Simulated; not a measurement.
# Na4Hg4Zn, PBE: a self-consistent calculation at fixed positions

Program: an electronic-structure code (development build), plane waves with its own PAW datasets. The cell is a crystal's, with a point defect. It was generated, and needn't be a real material.

## Input

Lengths are in Å, energies in eV and positions fractional. Keys for the starting density, mixing and convergence are left out.

```yaml
crystal:
  lattice:
    - [3.644146, 5.474657, -0.030625]
    - [3.559952, -5.418553, 0.07436]
    - [-0.031691, 0.050692, -5.216698]
  atoms:
    - { symbol: Na, position: [0.383269, 0.649145, 0.749621] }
    - { symbol: Na, position: [0.574258, 0.368483, 0.220742] }
    - { symbol: Hg, position: [0.310874, 0.140906, 0.751781] }
    - { symbol: Hg, position: [0.728855, 0.86182, 0.245226] }
    - { symbol: Hg, position: [0.127786, 0.324565, 0.232761] }
    - { symbol: Hg, position: [0.877296, 0.672009, 0.765907] }
    - { symbol: Na, position: [0.814857, 0.14008, 0.766861] }
    - { symbol: Na, position: [0.168786, 0.786086, 0.224699] }
    - { symbol: Zn, position: [0.027437, 0.021368, 0.509586] }
kpoints:
  mp_grid: { grid: [3, 3, 4], shift: [0.0, 0.5, 0.5] }
magnetization:
  spin_polarized: false
scf:
  occupations: { method: fermi_dirac }
  lower_state_search: "off"
hamiltonian:
  pseudopotentials: { kind: paw }
  xc: pbe
basis:
  ecutwfc: 420
```

## Result

- Free energy: -64516.4756 eV per cell, -7168.4973 eV per atom (its zero depends on the PAW datasets)
- Energy extrapolated to zero smearing: -64516.4213 eV per cell
- Valence electrons: 128
- k-points at the start of the run: 18
- Spin: not polarised

Electrons near each atom are the smooth valence density's integral over a sphere (radii in Å: Na 1.40, Hg 1.40, Zn 1.40). The spheres may overlap, only waves up to 11 Å⁻¹ are summed, and the values aren't ionic charges.

| Atom | Electrons |
|---|---|
| Na 1 | 8.27 |
| Na 2 | 8.33 |
| Hg 3 | 18.82 |
| Hg 4 | 18.72 |
| Hg 5 | 18.69 |
| Hg 6 | 18.63 |
| Na 7 | 8.47 |
| Na 8 | 8.41 |
| Zn 9 | 12.40 |

Long-wave Fourier components of the smooth valence density, as its integral over the cell times exp(-iG·r), in electrons:

| h k l | d, Å | Re | Im |
|---|---|---|---|
| 1 0 0 | 6.052 | 20.5 | -2.55 |
| 0 1 0 | 5.965 | 13.6 | 0.40 |
| 1 -1 0 | 5.445 | 32.6 | -0.99 |
| 0 0 1 | 5.216 | -2.68 | 0.84 |
| 0 1 -1 | 3.968 | -8.87 | -2.74 |
| 1 0 1 | 3.952 | -4.81 | -0.21 |
| 1 0 -1 | 3.950 | -10.6 | 4.47 |
| 0 1 1 | 3.886 | -12.5 | 4.54 |
| 1 -1 1 | 3.804 | 17.6 | -4.36 |
| 1 -1 -1 | 3.731 | -35.1 | 2.83 |
| 1 1 0 | 3.602 | -16.8 | 5.84 |
| 2 -1 0 | 3.262 | 1.07 | 6.96 |
| 1 -2 0 | 3.221 | 6.08 | 6.68 |
| 2 0 0 | 3.026 | -16.6 | 2.97 |

This state isn't known to be the ground state.
